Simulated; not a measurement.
# SnTiO3CdCN2, r2SCAN +U: a self-consistent calculation at fixed positions

Program: an electronic-structure code (development build), plane waves with its own PAW datasets. The cell is a stack of two films. It was generated, and needn't be a real material.

## Input

Lengths are in Å, energies in eV and positions fractional. Keys for the starting density, mixing and convergence are left out.

```yaml
crystal:
  lattice:
    - [3.689793, 0.004193, 0.001599]
    - [-0.006083, -5.258235, -0.070297]
    - [0.002749, 0.083275, 6.317308]
  atoms:
    - { symbol: Sn, position: [0.483027, 0.708131, 0.10568] }
    - { symbol: Ti, position: [0.990768, 0.204396, 0.122258], spin: 1.0 }
    - { symbol: O, position: [0.476081, 0.192189, 0.105761] }
    - { symbol: O, position: [0.003859, 0.948988, 0.33385] }
    - { symbol: O, position: [0.000137, 0.467069, 0.318975] }
    - { symbol: Cd, position: [0.452486, 0.513771, 0.735718] }
    - { symbol: C, position: [0.975648, 0.018051, 0.74329] }
    - { symbol: "N", position: [0.979544, 0.814001, 0.67913] }
    - { symbol: "N", position: [0.989365, 0.225912, 0.820819] }
kpoints:
  mp_grid: { grid: [5, 4, 3], shift: [0.5, 0.0, 0.5] }
magnetization:
  spin_polarized: true
scf:
  occupations: { method: cold, width: 0.0169 }
hamiltonian:
  pseudopotentials: { kind: paw }
  xc: r2scan
  hubbard:
    sites: [{ species: Ti, l: d, u_eff: 3.03 }]
    projectors: all-electron-ortho-atomic
basis:
  ecutwfc: 500
```

## Result

- Free energy: -19533.6292 eV per cell, -2170.4032 eV per atom (its zero depends on the PAW datasets)
- Energy extrapolated to zero smearing: -19533.6292 eV per cell
- Valence electrons: 78
- k-points at the start of the run: 31
- Spin: collinear, with every site's spin moment under 0.01 μB

Electrons near each atom are the smooth valence density's integral over a sphere (radii in Å: Sn 1.40, Ti 1.40, O 0.95, Cd 1.40, C 1.06, N 1.02). The spheres may overlap, only waves up to 11 Å⁻¹ are summed, and the values aren't ionic charges.

| Atom | Electrons |
|---|---|
| Sn 1 | 12.01 |
| Ti 2 | 12.56 |
| O 3 | 5.85 |
| O 4 | 5.55 |
| O 5 | 5.61 |
| Cd 6 | 18.60 |
| C 7 | 5.76 |
| N 8 | 5.47 |
| N 9 | 5.59 |

Eigenvalues of the Hubbard occupation matrices (spin up; spin down):

- Ti 2 3d: 0.16 0.17 0.24 0.29 0.31; 0.16 0.17 0.24 0.29 0.31

Long-wave Fourier components of the smooth valence density, as its integral over the cell times exp(-iG·r), in electrons:

| h k l | d, Å | Re | Im |
|---|---|---|---|
| 0 0 1 | 6.316 | 14.2 | 1.40 |
| 0 1 0 | 5.257 | -9.84 | -2.28 |
| 0 1 -1 | 4.094 | 4.94 | 5.63 |
| 0 1 1 | 3.989 | -1.71 | -17.9 |
| 1 0 0 | 3.690 | 0.04 | -4.66 |
| 1 0 1 | 3.187 | -6.00 | -10.6 |
| 1 0 -1 | 3.185 | -10.6 | 9.29 |
| 0 0 2 | 3.158 | -22.3 | -14.9 |
| 1 -1 0 | 3.023 | 18.4 | 16.1 |
| 1 1 0 | 3.017 | 20.0 | -7.14 |
| 1 -1 1 | 2.744 | -0.22 | 24.1 |
| 0 1 -2 | 2.739 | 8.75 | -0.47 |
| 1 1 -1 | 2.738 | 9.33 | -24.3 |
| 1 -1 -1 | 2.710 | -0.79 | -4.59 |

This state isn't known to be the ground state.
